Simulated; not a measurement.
# Cu3F6, a composed functional: a self-consistent calculation at fixed positions

Program: an electronic-structure code (development build), plane waves with its own PAW datasets. The cell is a known structure type with other elements put in, then strained and with its atoms displaced. It was generated, and needn't be a real material.

## Input

Lengths are in Å, energies in eV and positions fractional. Keys for the starting density, mixing and convergence are left out.

```yaml
crystal:
  lattice:
    - [2.546132, 4.399433, -0.080031]
    - [-2.623199, 4.443928, -0.100612]
    - [0.022597, -0.114511, 5.683112]
  atoms:
    - { symbol: Cu, position: [0.501603, 0.505254, 0.002109] }
    - { symbol: Cu, position: [0.502054, 0.998049, 0.327316] }
    - { symbol: Cu, position: [0.005456, 0.498392, 0.666772] }
    - { symbol: F, position: [0.210923, 0.209642, 0.499707] }
    - { symbol: F, position: [0.789088, 0.427596, 0.8336] }
    - { symbol: F, position: [0.581112, 0.211972, 0.168102] }
    - { symbol: F, position: [0.789226, 0.785976, 0.498762] }
    - { symbol: F, position: [0.206459, 0.584075, 0.831416] }
    - { symbol: F, position: [0.41504, 0.790341, 0.165863] }
kpoints:
  mp_grid: { grid: [4, 4, 3], shift: [0.0, 0.5, 0.0] }
magnetization:
  spin_polarized: false
scf:
  occupations: { method: cold, width: 0.0751 }
  lower_state_search: "off"
hamiltonian:
  pseudopotentials: { kind: paw }
  xc: { exchange: r2scan, correlation: pbe }
basis:
  ecutwfc: 500
```

## Result

- Free energy: -24737.2041 eV per cell, -2748.5782 eV per atom (its zero depends on the PAW datasets)
- Energy extrapolated to zero smearing: -24737.2021 eV per cell
- Valence electrons: 99
- k-points at the start of the run: 24
- Spin: not polarised

Electrons near each atom are the smooth valence density's integral over a sphere (radii in Å: Cu 1.40, F 0.96). The spheres may overlap, only waves up to 11 Å⁻¹ are summed, and the values aren't ionic charges.

| Atom | Electrons |
|---|---|
| Cu 1 | 22.50 |
| Cu 2 | 22.44 |
| Cu 3 | 22.71 |
| F 4 | 7.06 |
| F 5 | 7.05 |
| F 6 | 7.02 |
| F 7 | 7.04 |
| F 8 | 7.13 |
| F 9 | 7.15 |

Long-wave Fourier components of the smooth valence density, as its integral over the cell times exp(-iG·r), in electrons:

| h k l | d, Å | Re | Im |
|---|---|---|---|
| 0 0 1 | 5.679 | 0.48 | -0.59 |
| 0 1 0 | 4.495 | -21.5 | 0.99 |
| 1 0 0 | 4.429 | -21.0 | -0.25 |
| 1 1 0 | 4.418 | -21.2 | -0.49 |
| 0 1 -1 | 3.572 | -21.4 | 39.1 |
| 1 1 -1 | 3.558 | 43.9 | -0.57 |
| 1 0 -1 | 3.516 | -22.9 | -38.2 |
| 0 1 1 | 3.479 | -21.4 | -37.4 |
| 1 0 1 | 3.469 | -21.6 | 38.7 |
| 1 1 1 | 3.421 | 43.0 | -1.16 |
| 0 0 2 | 2.840 | -1.05 | -0.86 |
| 1 -1 0 | 2.584 | -17.2 | 0.64 |
| 1 2 0 | 2.578 | -16.6 | 0.86 |
| 2 1 0 | 2.541 | -17.1 | 1.03 |

This state isn't known to be the ground state.
